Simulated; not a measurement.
# Rh3Pa, PBE with spin-orbit coupling: a self-consistent calculation at fixed positions

Program: an electronic-structure code (development build), plane waves with its own PAW datasets. The cell matches entry 1523566 of the Crystallography Open Database, at 0.981 times its volume per atom.

## Input

Lengths are in Å, energies in eV and positions fractional. Keys for the starting density, mixing and convergence are left out.

```yaml
crystal:
  lattice:
    - [4.011562, 0.0, 0.0]
    - [0.0, 4.011562, 0.0]
    - [0.0, 0.0, 4.011562]
  atoms:
    - { symbol: Rh, position: [0.0, 0.5, 0.5] }
    - { symbol: Rh, position: [0.5, 0.0, 0.5] }
    - { symbol: Rh, position: [0.5, 0.5, 0.0] }
    - { symbol: Pa, position: [0.0, 0.0, 0.0] }
kpoints:
  mp_grid: { grid: [5, 5, 5], shift: [0.5, 0.5, 0.5] }
magnetization:
  noncollinear: true
  spin_orbit: true
scf:
  occupations: { method: fermi_dirac }
hamiltonian:
  pseudopotentials: { kind: paw_fr }
  xc: pbe
basis:
  ecutwfc: 420
```

## Result

- Free energy: -32944.4762 eV per cell, -8236.1191 eV per atom (its zero depends on the PAW datasets)
- Energy extrapolated to zero smearing: -32944.4195 eV per cell
- Valence electrons: 64
- k-points at the start of the run: 10
- Spin: spinor wavefunctions, with every site's spin moment under 0.01 μB

Electrons near each atom are the smooth valence density's integral over a sphere (radii in Å: Rh 1.40, Pa 1.40). The spheres may overlap, only waves up to 11 Å⁻¹ are summed, and the values aren't ionic charges.

| Atom | Electrons |
|---|---|
| Rh 1 | 16.46 |
| Rh 2 | 16.46 |
| Rh 3 | 16.46 |
| Pa 4 | 9.97 |

Long-wave Fourier components of the smooth valence density, as its integral over the cell times exp(-iG·r), in electrons:

| h k l | d, Å | Re | Im |
|---|---|---|---|
| 0 0 1 | 4.012 | -5.85 | 0.00 |
| 0 1 0 | 4.012 | -5.85 | 0.00 |
| 1 0 0 | 4.012 | -5.85 | 0.00 |
| 0 1 1 | 2.837 | -5.99 | 0.00 |
| 0 1 -1 | 2.837 | -5.99 | 0.00 |
| 1 0 1 | 2.837 | -5.99 | 0.00 |
| 1 0 -1 | 2.837 | -5.99 | 0.00 |
| 1 1 0 | 2.837 | -5.99 | 0.00 |
| 1 -1 0 | 2.837 | -5.99 | 0.00 |
| 1 1 1 | 2.316 | 27.1 | 0.00 |
| 1 1 -1 | 2.316 | 27.1 | 0.00 |
| 1 -1 1 | 2.316 | 27.1 | 0.00 |
| 1 -1 -1 | 2.316 | 27.1 | 0.00 |
| 0 0 2 | 2.006 | 21.6 | 0.00 |

This state isn't known to be the ground state.
